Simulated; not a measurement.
# Si2Er, r2SCAN: a self-consistent calculation at fixed positions

Program: an electronic-structure code (development build), plane waves with its own PAW datasets. The cell is a known structure type with other elements put in, then strained and with its atoms displaced. It was generated, and needn't be a real material.

## Input

Lengths are in Å, energies in eV and positions fractional. Keys for the starting density, mixing and convergence are left out.

```yaml
crystal:
  lattice:
    - [3.889604, -0.002476, 0.014208]
    - [-1.946947, 3.372786, -0.01142]
    - [0.015312, -0.005372, 4.196019]
  atoms:
    - { symbol: Si, position: [0.348277, 0.676371, 0.486951] }
    - { symbol: Si, position: [0.66484, 0.333831, 0.490717] }
    - { symbol: Er, position: [0.000968, 0.016188, 0.005747] }
kpoints:
  mp_grid: { grid: [5, 5, 4], shift: [0.5, 0.5, 0.0] }
magnetization:
  spin_polarized: false
scf:
  occupations: { method: fermi_dirac }
  lower_state_search: "off"
hamiltonian:
  pseudopotentials: { kind: paw }
  xc: r2scan
basis:
  ecutwfc: 500
```

## Result

- Free energy: -13376.4662 eV per cell, -4458.8221 eV per atom (its zero depends on the PAW datasets)
- Energy extrapolated to zero smearing: -13376.3025 eV per cell
- Valence electrons: 30
- k-points at the start of the run: 51
- Spin: not polarised

Electrons near each atom are the smooth valence density's integral over a sphere (radii in Å: Si 1.40, Er 1.40). The spheres may overlap, only waves up to 11 Å⁻¹ are summed, and the values aren't ionic charges.

| Atom | Electrons |
|---|---|
| Si 1 | 3.84 |
| Si 2 | 3.83 |
| Er 3 | 20.06 |

Long-wave Fourier components of the smooth valence density, as its integral over the cell times exp(-iG·r), in electrons:

| h k l | d, Å | Re | Im |
|---|---|---|---|
| 0 0 1 | 4.196 | 13.1 | -0.94 |
| 0 1 0 | 3.372 | 14.1 | -1.55 |
| 1 -1 0 | 3.371 | 14.1 | 1.51 |
| 1 0 0 | 3.367 | 14.0 | -0.02 |
| 1 -1 1 | 2.638 | 13.9 | 0.83 |
| 1 0 1 | 2.633 | 14.0 | -0.54 |
| 0 1 -1 | 2.631 | 13.8 | -0.93 |
| 0 1 1 | 2.625 | 13.7 | -1.79 |
| 1 0 -1 | 2.620 | 13.9 | 0.31 |
| 1 -1 -1 | 2.618 | 13.7 | 1.68 |
| 0 0 2 | 2.098 | 10.9 | -0.74 |
| 1 -2 0 | 1.947 | 9.66 | 1.95 |
| 1 1 0 | 1.945 | 9.79 | -1.06 |
| 2 -1 0 | 1.945 | 9.80 | 0.89 |

This state isn't known to be the ground state.
